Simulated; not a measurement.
# Au4BrSbBi2, a composed functional: a self-consistent calculation at fixed positions

Program: an electronic-structure code (development build), plane waves with its own PAW datasets. The cell is a known structure type with other elements put in, at an estimated volume. It was generated, and needn't be a real material.

## Input

Lengths are in Å, energies in eV and positions fractional. Keys for the starting density, mixing and convergence are left out.

```yaml
crystal:
  lattice:
    - [4.237042, 0.0, 0.0]
    - [0.0, 4.237042, 0.0]
    - [0.0, 0.0, 9.975396]
  atoms:
    - { symbol: Au, position: [0.5, 0.0, 0.847] }
    - { symbol: Au, position: [0.0, 0.5, 0.847] }
    - { symbol: Au, position: [0.5, 0.0, 0.153] }
    - { symbol: Au, position: [0.0, 0.5, 0.153] }
    - { symbol: Br, position: [0.0, 0.0, 0.5] }
    - { symbol: Sb, position: [0.0, 0.0, 0.0] }
    - { symbol: Bi, position: [0.5, 0.5, 0.7265] }
    - { symbol: Bi, position: [0.5, 0.5, 0.2735] }
kpoints:
  mp_grid: { grid: [4, 4, 2], shift: [0.0, 0.0, 0.5] }
magnetization:
  spin_polarized: false
scf:
  occupations: { method: gaussian, width: 0.0868 }
  lower_state_search: "off"
hamiltonian:
  pseudopotentials: { kind: paw }
  xc: { exchange: r2scan, correlation: pbesol }
basis:
  ecutwfc: 500
```

## Result

- Free energy: -86861.3473 eV per cell, -10857.6684 eV per atom (its zero depends on the PAW datasets)
- Energy extrapolated to zero smearing: -86861.3340 eV per cell
- Valence electrons: 128
- k-points at the start of the run: 6
- Spin: not polarised

Electrons near each atom are the smooth valence density's integral over a sphere (radii in Å: Au 1.40, Br 1.40, Sb 1.40, Bi 1.40). The spheres may overlap, only waves up to 11 Å⁻¹ are summed, and the values aren't ionic charges.

| Atom | Electrons |
|---|---|
| Au 1 | 18.43 |
| Au 2 | 18.43 |
| Au 3 | 18.43 |
| Au 4 | 18.43 |
| Br 5 | 6.06 |
| Sb 6 | 13.63 |
| Bi 7 | 13.39 |
| Bi 8 | 13.39 |

Long-wave Fourier components of the smooth valence density, as its integral over the cell times exp(-iG·r), in electrons:

| h k l | d, Å | Re | Im |
|---|---|---|---|
| 0 0 1 | 9.975 | 44.7 | 0.00 |
| 0 0 2 | 4.988 | -26.4 | 0.00 |
| 0 1 0 | 4.237 | -5.21 | 0.00 |
| 1 0 0 | 4.237 | -5.21 | 0.00 |
| 0 1 1 | 3.900 | 9.24 | 0.00 |
| 0 1 -1 | 3.900 | 9.24 | 0.00 |
| 1 0 1 | 3.900 | 9.24 | 0.00 |
| 1 0 -1 | 3.900 | 9.24 | 0.00 |
| 0 0 3 | 3.325 | -35.7 | 0.00 |
| 0 1 2 | 3.229 | 28.9 | 0.00 |
| 0 1 -2 | 3.229 | 28.9 | 0.00 |
| 1 0 2 | 3.229 | 28.9 | 0.00 |
| 1 0 -2 | 3.229 | 28.9 | 0.00 |
| 1 1 0 | 2.996 | -19.4 | 0.00 |

This state isn't known to be the ground state.
